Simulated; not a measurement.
# F12Br2Au2, PBE: a self-consistent calculation at fixed positions

Program: an electronic-structure code (development build), plane waves with its own PAW datasets. The cell is strained, with displaced atoms. It was generated, and needn't be a real material.

## Input

Lengths are in Å, energies in eV and positions fractional. Keys for the starting density, mixing and convergence are left out.

```yaml
crystal:
  lattice:
    - [5.009965, 0.240818, 0.090116]
    - [0.259252, 5.906448, -0.122103]
    - [-1.455052, -0.256345, 8.414616]
  atoms:
    - { symbol: F, position: [0.35582, 0.056214, 0.293811] }
    - { symbol: F, position: [0.657987, 0.558202, 0.711472] }
    - { symbol: F, position: [0.804914, 0.905195, 0.427867] }
    - { symbol: F, position: [0.199769, 0.404704, 0.58099] }
    - { symbol: F, position: [0.723558, 0.459635, 0.379918] }
    - { symbol: F, position: [0.271834, 0.955647, 0.628762] }
    - { symbol: F, position: [0.302154, 0.013196, 0.956304] }
    - { symbol: F, position: [0.722353, 0.517594, 0.042252] }
    - { symbol: F, position: [0.182556, 0.435235, 0.919246] }
    - { symbol: F, position: [0.820966, 0.936898, 0.077884] }
    - { symbol: Br, position: [0.457298, 0.241764, 0.67474] }
    - { symbol: Br, position: [0.537407, 0.752366, 0.327153] }
    - { symbol: Au, position: [0.27082, 0.246966, 0.093993] }
    - { symbol: Au, position: [0.75679, 0.745813, 0.913614] }
    - { symbol: F, position: [0.228314, 0.543045, 0.219061] }
    - { symbol: F, position: [0.761664, 0.038389, 0.768165] }
kpoints:
  mp_grid: { grid: [4, 3, 2], shift: [0.0, 0.5, 0.5] }
magnetization:
  spin_polarized: false
scf:
  occupations: { method: fermi_dirac }
  lower_state_search: "off"
hamiltonian:
  pseudopotentials: { kind: paw }
  xc: pbe
basis:
  ecutwfc: 420
```

## Result

- Free energy: -41545.3197 eV per cell, -2596.5825 eV per atom (its zero depends on the PAW datasets)
- Energy extrapolated to zero smearing: -41545.3193 eV per cell
- Valence electrons: 136
- k-points at the start of the run: 12
- Spin: not polarised

Electrons near each atom are the smooth valence density's integral over a sphere (radii in Å: F 0.96, Br 1.40, Au 1.40). The spheres may overlap, only waves up to 11 Å⁻¹ are summed, and the values aren't ionic charges.

| Atom | Electrons |
|---|---|
| F 1 | 6.68 |
| F 2 | 6.65 |
| F 3 | 6.66 |
| F 4 | 6.75 |
| F 5 | 6.59 |
| F 6 | 6.56 |
| F 7 | 6.79 |
| F 8 | 6.73 |
| F 9 | 6.69 |
| F 10 | 6.80 |
| Br 11 | 6.83 |
| Br 12 | 6.53 |
| Au 13 | 18.38 |
| Au 14 | 18.47 |
| F 15 | 6.67 |
| F 16 | 6.67 |

Long-wave Fourier components of the smooth valence density, as its integral over the cell times exp(-iG·r), in electrons:

| h k l | d, Å | Re | Im |
|---|---|---|---|
| 0 0 1 | 8.433 | 26.0 | 0.28 |
| 0 1 0 | 5.883 | 0.26 | 0.54 |
| 1 0 0 | 4.939 | -11.9 | 0.47 |
| 0 1 -1 | 4.929 | 5.01 | -1.54 |
| 0 1 1 | 4.727 | -6.51 | 2.63 |
| 1 0 -1 | 4.570 | 17.4 | -1.19 |
| 0 0 2 | 4.217 | 9.61 | -1.32 |
| 1 0 1 | 4.009 | -8.56 | 1.14 |
| 1 1 0 | 3.949 | -40.0 | 0.88 |
| 1 1 -1 | 3.801 | -22.5 | 1.37 |
| 1 -1 0 | 3.636 | 35.3 | -4.45 |
| 0 1 -2 | 3.502 | 23.2 | -0.41 |
| 1 0 -2 | 3.474 | 38.9 | 1.21 |
| 1 -1 -1 | 3.444 | 19.7 | -2.26 |

This state isn't known to be the ground state.
